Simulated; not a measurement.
# C5H6Dy2Y2, PBE: a self-consistent calculation at fixed positions

Program: an electronic-structure code (development build), plane waves with its own PAW datasets. The cell is a stack of two films. It was generated, and needn't be a real material.

## Input

Lengths are in Å, energies in eV and positions fractional. Keys for the starting density, mixing and convergence are left out.

```yaml
crystal:
  lattice:
    - [5.654005, 0.054869, 0.007278]
    - [-0.061757, -6.377065, 0.016967]
    - [0.00664, -0.013754, 4.996701]
  atoms:
    - { symbol: C, position: [0.946245, 0.785396, 0.137746] }
    - { symbol: C, position: [0.768184, 0.124678, 0.400657] }
    - { symbol: C, position: [0.269619, 0.244879, 0.495691] }
    - { symbol: C, position: [0.436687, 0.903471, 0.226443] }
    - { symbol: H, position: [0.736858, 0.911442, 0.241323] }
    - { symbol: H, position: [0.964613, 0.257515, 0.505778] }
    - { symbol: H, position: [0.467529, 0.101827, 0.381048] }
    - { symbol: H, position: [0.244908, 0.761505, 0.112685] }
    - { symbol: Dy, position: [0.106459, 0.169093, 0.037306] }
    - { symbol: Dy, position: [0.600741, 0.508176, 0.306303] }
    - { symbol: H, position: [0.31824, 0.516322, 0.756887] }
    - { symbol: H, position: [0.10808, 0.839854, 0.758796] }
    - { symbol: "Y", position: [0.941497, 0.519883, 0.759887] }
    - { symbol: "Y", position: [0.484545, 0.846455, 0.754679] }
    - { symbol: C, position: [0.702678, 0.18604, 0.764596] }
kpoints:
  mp_grid: { grid: [3, 3, 4], shift: [0.0, 0.0, 0.5] }
magnetization:
  spin_polarized: false
scf:
  occupations: { method: fermi_dirac }
  lower_state_search: "off"
hamiltonian:
  pseudopotentials: { kind: paw }
  xc: pbe
basis:
  ecutwfc: 420
```

## Result

- Free energy: -30236.4906 eV per cell, -2015.7660 eV per atom (its zero depends on the PAW datasets)
- Energy extrapolated to zero smearing: -30235.7549 eV per cell
- Valence electrons: 88
- k-points at the start of the run: 18
- Spin: not polarised

Electrons near each atom are the smooth valence density's integral over a sphere (radii in Å: C 1.06, H 0.66, Dy 1.40, Y 1.40). The spheres may overlap, only waves up to 11 Å⁻¹ are summed, and the values aren't ionic charges.

| Atom | Electrons |
|---|---|
| C 1 | 3.36 |
| C 2 | 3.47 |
| C 3 | 3.36 |
| C 4 | 3.57 |
| H 5 | 0.58 |
| H 6 | 0.62 |
| H 7 | 0.61 |
| H 8 | 0.58 |
| Dy 9 | 17.95 |
| Dy 10 | 17.93 |
| H 11 | 0.62 |
| H 12 | 0.64 |
| Y 13 | 9.11 |
| Y 14 | 9.01 |
| C 15 | 3.42 |

Long-wave Fourier components of the smooth valence density, as its integral over the cell times exp(-iG·r), in electrons:

| h k l | d, Å | Re | Im |
|---|---|---|---|
| 0 1 0 | 6.376 | -3.91 | -8.98 |
| 1 0 0 | 5.653 | -1.53 | 3.43 |
| 0 0 1 | 4.997 | 7.32 | -7.75 |
| 1 -1 0 | 4.271 | 11.7 | 0.48 |
| 1 1 0 | 4.190 | -0.37 | -27.1 |
| 0 1 1 | 3.943 | 7.16 | 0.44 |
| 0 1 -1 | 3.922 | 14.4 | -9.54 |
| 1 0 1 | 3.749 | 20.6 | -2.56 |
| 1 0 -1 | 3.739 | 12.4 | -19.1 |
| 1 -1 -1 | 3.249 | 13.9 | 26.6 |
| 1 -1 1 | 3.244 | -0.79 | -17.0 |
| 1 1 1 | 3.219 | -10.4 | -23.1 |
| 1 1 -1 | 3.202 | 1.10 | 3.94 |
| 0 2 0 | 3.188 | 3.59 | -9.03 |

This state isn't known to be the ground state.
